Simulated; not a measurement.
# K4Bi4Cd2, a composed functional: a self-consistent calculation at fixed positions

Program: an electronic-structure code (development build), plane waves with its own PAW datasets. The cell is a known structure type with other elements put in, then strained and with its atoms displaced. It was generated, and needn't be a real material.

## Input

Lengths are in Å, energies in eV and positions fractional. Keys for the starting density, mixing and convergence are left out.

```yaml
crystal:
  lattice:
    - [-0.003885, -0.029464, 7.328675]
    - [7.373049, -3.80383, 3.675542]
    - [7.362786, 3.77599, -3.683392]
  atoms:
    - { symbol: K, position: [0.27754, 0.073479, 0.639376] }
    - { symbol: K, position: [0.730513, 0.864537, 0.372133] }
    - { symbol: K, position: [0.202937, 0.597276, 0.116247] }
    - { symbol: K, position: [0.819294, 0.333254, 0.949431] }
    - { symbol: Bi, position: [0.237987, 0.813305, 0.416995] }
    - { symbol: Bi, position: [0.803144, 0.107211, 0.606784] }
    - { symbol: Bi, position: [0.182677, 0.435605, 0.76914] }
    - { symbol: Bi, position: [0.813161, 0.626688, 0.185304] }
    - { symbol: Cd, position: [0.232611, 0.540289, 0.467573] }
    - { symbol: Cd, position: [0.722389, 0.493513, 0.485111] }
kpoints:
  mp_grid: { grid: [4, 3, 3], shift: [0.0, 0.5, 0.0] }
magnetization:
  spin_polarized: false
scf:
  occupations: { method: fermi_dirac }
  lower_state_search: "off"
hamiltonian:
  pseudopotentials: { kind: paw }
  xc: { exchange: { rpbe: 0.41, rpw86: 0.59 }, correlation: lda }
basis:
  ecutwfc: 420
```

## Result

- Free energy: -73169.3758 eV per cell, -7316.9376 eV per atom (its zero depends on the PAW datasets)
- Energy extrapolated to zero smearing: -73169.1905 eV per cell
- Valence electrons: 136
- k-points at the start of the run: 19
- Spin: not polarised

Electrons near each atom are the smooth valence density's integral over a sphere (radii in Å: K 1.40, Bi 1.40, Cd 1.40). The spheres may overlap, only waves up to 11 Å⁻¹ are summed, and the values aren't ionic charges.

| Atom | Electrons |
|---|---|
| K 1 | 7.85 |
| K 2 | 7.93 |
| K 3 | 7.89 |
| K 4 | 7.81 |
| Bi 5 | 13.05 |
| Bi 6 | 12.85 |
| Bi 7 | 12.92 |
| Bi 8 | 13.00 |
| Cd 9 | 19.14 |
| Cd 10 | 18.76 |

Long-wave Fourier components of the smooth valence density, as its integral over the cell times exp(-iG·r), in electrons:

| h k l | d, Å | Re | Im |
|---|---|---|---|
| 0 1 1 | 7.368 | 39.8 | 0.73 |
| 0 1 0 | 6.730 | -39.9 | 12.0 |
| 0 0 1 | 6.709 | -48.1 | -5.16 |
| 1 0 -1 | 6.565 | -5.11 | 3.51 |
| 1 1 0 | 6.559 | 4.04 | 6.20 |
| 1 1 -1 | 5.280 | -14.6 | -4.04 |
| 1 0 0 | 5.238 | 16.2 | -0.86 |
| 1 2 0 | 4.295 | 3.95 | -9.32 |
| 1 0 -2 | 4.288 | -14.4 | 9.94 |
| 1 -1 -1 | 4.276 | 17.9 | -1.29 |
| 1 1 1 | 4.262 | -17.3 | 0.07 |
| 0 2 1 | 4.124 | -33.0 | 13.4 |
| 0 1 2 | 4.110 | -26.0 | -7.00 |
| 1 -1 -2 | 4.082 | -12.0 | 1.16 |

This state isn't known to be the ground state.
